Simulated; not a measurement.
# W2Rh6, PBE: a self-consistent calculation at fixed positions

Program: an electronic-structure code (development build), plane waves with its own PAW datasets. The cell is strained, with displaced atoms. It was generated, and needn't be a real material.

## Input

Lengths are in Å, energies in eV and positions fractional. Keys for the starting density, mixing and convergence are left out.

```yaml
crystal:
  lattice:
    - [5.397126, 0.033688, 0.021048]
    - [-2.669388, 4.667042, -0.017368]
    - [0.016791, -0.006304, 4.294567]
  atoms:
    - { symbol: W, position: [0.327022, 0.659012, 0.254629] }
    - { symbol: W, position: [0.652582, 0.323828, 0.749876] }
    - { symbol: Rh, position: [0.848087, 0.681142, 0.23677] }
    - { symbol: Rh, position: [0.165197, 0.824107, 0.757396] }
    - { symbol: Rh, position: [0.318334, 0.176949, 0.244013] }
    - { symbol: Rh, position: [0.196995, 0.338537, 0.754821] }
    - { symbol: Rh, position: [0.836655, 0.157039, 0.260864] }
    - { symbol: Rh, position: [0.688321, 0.844636, 0.748001] }
kpoints:
  mp_grid: { grid: [4, 4, 4], shift: [0.5, 0.0, 0.5] }
magnetization:
  spin_polarized: false
scf:
  occupations: { method: cold, width: 0.0593 }
  lower_state_search: "off"
hamiltonian:
  pseudopotentials: { kind: paw }
  xc: pbe
basis:
  ecutwfc: 420
```

## Result

- Free energy: -59188.1712 eV per cell, -7398.5214 eV per atom (its zero depends on the PAW datasets)
- Energy extrapolated to zero smearing: -59188.1722 eV per cell
- Valence electrons: 130
- k-points at the start of the run: 32
- Spin: not polarised

Electrons near each atom are the smooth valence density's integral over a sphere (radii in Å: W 1.40, Rh 1.40). The spheres may overlap, only waves up to 11 Å⁻¹ are summed, and the values aren't ionic charges.

| Atom | Electrons |
|---|---|
| W 1 | 12.63 |
| W 2 | 12.59 |
| Rh 3 | 16.71 |
| Rh 4 | 16.72 |
| Rh 5 | 16.79 |
| Rh 6 | 16.81 |
| Rh 7 | 16.69 |
| Rh 8 | 16.69 |

Long-wave Fourier components of the smooth valence density, as the integral over the cell of the density times exp(-iG·r), in electrons:

| h k l | d, Å | Re | Im |
|---|---|---|---|
| 1 0 0 | 4.702 | 4.86 | -2.35 |
| 0 1 0 | 4.684 | 4.29 | 0.13 |
| 1 -1 0 | 4.651 | 8.51 | 0.29 |
| 0 0 1 | 4.295 | 1.27 | 0.06 |
| 1 0 1 | 3.179 | 5.65 | -4.34 |
| 0 1 -1 | 3.170 | 5.03 | 1.29 |
| 1 -1 1 | 3.168 | -2.28 | -2.79 |
| 1 0 -1 | 3.163 | -4.66 | 2.35 |
| 0 1 1 | 3.161 | -6.09 | 0.67 |
| 1 -1 -1 | 3.142 | 4.33 | -1.82 |
| 1 1 0 | 2.717 | -6.14 | 8.29 |
| 2 -1 0 | 2.698 | -6.75 | -2.40 |
| 1 -2 0 | 2.688 | -6.63 | 4.42 |
| 2 0 0 | 2.351 | -33.2 | 2.67 |

This state isn't known to be the ground state.
